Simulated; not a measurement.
# Ti6C4Al2, PBE: a self-consistent calculation at fixed positions

Program: an electronic-structure code (development build), plane waves with its own PAW datasets. The cell matches entry 7221324 of the Crystallography Open Database, at 1.026 times its volume per atom.

## Input

Lengths are in Å, energies in eV and positions fractional. Keys for the starting density, mixing and convergence are left out.

```yaml
crystal:
  lattice:
    - [1.549379, 2.683603, 0.0]
    - [-1.549379, 2.683603, 0.0]
    - [0.0, 0.0, 18.893144]
  atoms:
    - { symbol: Ti, position: [0.0, 0.0, 0.0] }
    - { symbol: Ti, position: [0.0, 0.0, 0.5] }
    - { symbol: C, position: [0.3333, 0.3334, 0.5701] }
    - { symbol: C, position: [0.6666, 0.6667, 0.0701] }
    - { symbol: C, position: [0.3333, 0.3334, 0.9299] }
    - { symbol: C, position: [0.6667, 0.6667, 0.4299] }
    - { symbol: Ti, position: [0.3333, 0.3334, 0.129] }
    - { symbol: Ti, position: [0.6666, 0.6667, 0.629] }
    - { symbol: Ti, position: [0.3333, 0.3334, 0.371] }
    - { symbol: Ti, position: [0.6667, 0.6667, 0.871] }
    - { symbol: Al, position: [0.0, 0.0, 0.25] }
    - { symbol: Al, position: [0.0, 0.0, 0.75] }
kpoints:
  mp_grid: { grid: [7, 7, 1], shift: [0.0, 0.0, 0.5] }
magnetization:
  spin_polarized: false
scf:
  occupations: { method: fermi_dirac }
  lower_state_search: "off"
hamiltonian:
  pseudopotentials: { kind: paw }
  xc: pbe
basis:
  ecutwfc: 420
```

## Result

- Free energy: -17086.0728 eV per cell, -1423.8394 eV per atom (its zero depends on the PAW datasets)
- Energy extrapolated to zero smearing: -17086.0063 eV per cell
- Valence electrons: 94
- k-points at the start of the run: 16
- Spin: not polarised

Electrons near each atom are the smooth valence density's integral over a sphere (radii in Å: Ti 1.40, C 1.06, Al 1.40). The spheres may overlap, only waves up to 11 Å⁻¹ are summed, and the values aren't ionic charges.

| Atom | Electrons |
|---|---|
| Ti 1 | 11.32 |
| Ti 2 | 11.32 |
| C 3 | 3.93 |
| C 4 | 3.93 |
| C 5 | 3.93 |
| C 6 | 3.93 |
| Ti 7 | 11.24 |
| Ti 8 | 11.24 |
| Ti 9 | 11.24 |
| Ti 10 | 11.24 |
| Al 11 | 2.06 |
| Al 12 | 2.06 |

Long-wave Fourier components of the smooth valence density, as its integral over the cell times exp(-iG·r), in electrons:

| h k l | d, Å | Re | Im |
|---|---|---|---|
| 0 0 2 | 9.447 | 24.9 | 0.00 |
| 0 0 4 | 4.723 | -18.3 | 0.00 |
| 0 0 6 | 3.149 | 9.45 | 0.00 |
| 0 1 0 | 2.684 | -3.61 | 0.01 |
| 1 0 0 | 2.684 | -3.60 | 0.00 |
| 1 1 0 | 2.684 | -3.60 | 0.00 |
| 0 1 1 | 2.657 | -13.3 | 0.00 |
| 0 1 -1 | 2.657 | 13.3 | 0.00 |
| 1 0 1 | 2.657 | -13.3 | 0.00 |
| 1 0 -1 | 2.657 | 13.3 | 0.00 |
| 1 1 1 | 2.657 | 13.3 | 0.00 |
| 1 1 -1 | 2.657 | -13.3 | 0.00 |
| 0 1 2 | 2.582 | 10.4 | 0.00 |
| 0 1 -2 | 2.582 | 10.4 | 0.00 |

This state isn't known to be the ground state.
